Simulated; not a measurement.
# Fe4Ti4O12, PBE +U: a self-consistent calculation at fixed positions

Program: an electronic-structure code (development build), plane waves with its own PAW datasets. The cell matches entry 1011033 of the Crystallography Open Database, at 1.028 times its volume per atom.

## Input

Lengths are in Å, energies in eV and positions fractional. Keys for the starting density, mixing and convergence are left out.

```yaml
crystal:
  lattice:
    - [5.57024294, 0.0, 0.0]
    - [3.20848012, 4.55338097, 0.0]
    - [6.41696023, 3.32838161, 8.47671902]
  atoms:
    - { symbol: Fe, position: [0.358, 0.358, 0.179], spin: 4.0 }
    - { symbol: Fe, position: [0.358, 0.358, 0.679], spin: 4.0 }
    - { symbol: Fe, position: [0.642, 0.642, 0.321], spin: 4.0 }
    - { symbol: Fe, position: [0.642, 0.642, 0.821], spin: 4.0 }
    - { symbol: Ti, position: [0.142, 0.142, 0.071], spin: 1.0 }
    - { symbol: Ti, position: [0.142, 0.142, 0.571], spin: 1.0 }
    - { symbol: Ti, position: [0.858, 0.858, 0.429], spin: 1.0 }
    - { symbol: Ti, position: [0.858, 0.858, 0.929], spin: 1.0 }
    - { symbol: O, position: [0.555, 0.945, 0.125], spin: 0.0 }
    - { symbol: O, position: [0.555, 0.945, 0.625], spin: 0.0 }
    - { symbol: O, position: [0.25, 0.555, 0.4725], spin: 0.0 }
    - { symbol: O, position: [0.25, 0.555, 0.9725], spin: 0.0 }
    - { symbol: O, position: [0.945, 0.25, 0.2775], spin: 0.0 }
    - { symbol: O, position: [0.945, 0.25, 0.7775], spin: 0.0 }
    - { symbol: O, position: [0.445, 0.055, 0.375], spin: 0.0 }
    - { symbol: O, position: [0.445, 0.055, 0.875], spin: 0.0 }
    - { symbol: O, position: [0.75, 0.445, 0.0275], spin: 0.0 }
    - { symbol: O, position: [0.75, 0.445, 0.5275], spin: 0.0 }
    - { symbol: O, position: [0.055, 0.75, 0.2225], spin: 0.0 }
    - { symbol: O, position: [0.055, 0.75, 0.7225], spin: 0.0 }
kpoints:
  mp_grid: { grid: [4, 4, 2], shift: [0.0, 0.0, 0.0] }
magnetization:
  spin_polarized: true
scf:
  occupations: { method: fermi_dirac }
hamiltonian:
  pseudopotentials: { kind: paw }
  xc: pbe
  hubbard:
    projectors: all-electron-ortho-atomic
    sites:
      - { species: Fe, l: d, u_eff: 4.18 }
      - { species: Ti, l: d, u_eff: 5.51 }
basis:
  ecutwfc: 420
```

## Result

- Free energy: -34719.2724 eV per cell, -1735.9636 eV per atom (its zero depends on the PAW datasets)
- Energy extrapolated to zero smearing: -34719.2720 eV per cell
- Valence electrons: 184
- k-points at the start of the run: 20 (the crystal's symmetry wasn't imposed)
- Spin: collinear
- Total spin moment of the cell: about 16.0 μB

Electrons near each atom are the smooth valence density's integral over a sphere (radii in Å: Fe 1.40, Ti 1.40, O 0.95). The spheres may overlap, only waves up to 11 Å⁻¹ are summed, and the values aren't ionic charges. The spin moments are the program's own, from other spheres that don't overlap.

| Atom | Electrons | Spin moment, μB |
|---|---|---|
| Fe 1 | 15.77 | 3.29 |
| Fe 2 | 15.77 | 3.29 |
| Fe 3 | 15.77 | 3.29 |
| Fe 4 | 15.77 | 3.29 |
| Ti 5 | 11.25 | 0.14 |
| Ti 6 | 11.25 | 0.14 |
| Ti 7 | 11.25 | 0.14 |
| Ti 8 | 11.25 | 0.14 |
| O 9 | 5.75 | 0.02 |
| O 10 | 5.75 | 0.02 |
| O 11 | 5.75 | 0.03 |
| O 12 | 5.75 | 0.03 |
| O 13 | 5.74 | 0.02 |
| O 14 | 5.74 | 0.02 |
| O 15 | 5.75 | 0.02 |
| O 16 | 5.75 | 0.02 |
| O 17 | 5.75 | 0.02 |
| O 18 | 5.75 | 0.02 |
| O 19 | 5.75 | 0.03 |
| O 20 | 5.75 | 0.03 |

Long-wave Fourier components of the smooth valence density, as its integral over the cell times exp(-iG·r), in electrons:

| h k l | d, Å | Re | Im |
|---|---|---|---|
| 1 1 2 | 4.718 | 15.5 | 0.00 |
| 1 0 0 | 4.238 | -11.0 | 0.06 |
| 0 1 0 | 4.238 | -10.9 | -0.01 |
| 0 0 2 | 4.238 | -11.0 | -0.05 |
| 0 1 2 | 3.762 | -24.1 | 0.13 |
| 1 0 2 | 3.762 | -24.2 | -0.07 |
| 1 1 0 | 3.762 | -24.1 | -0.05 |
| 1 2 2 | 2.768 | -57.9 | -0.04 |
| 2 1 2 | 2.768 | -58.1 | 0.13 |
| 1 1 4 | 2.768 | -58.1 | -0.09 |
| 1 -1 0 | 2.565 | 42.6 | -0.02 |
| 1 0 -2 | 2.565 | 42.6 | -0.02 |
| 0 1 -2 | 2.565 | 42.4 | 0.00 |
| 1 2 4 | 2.387 | 3.95 | 0.33 |

This state isn't known to be the ground state.
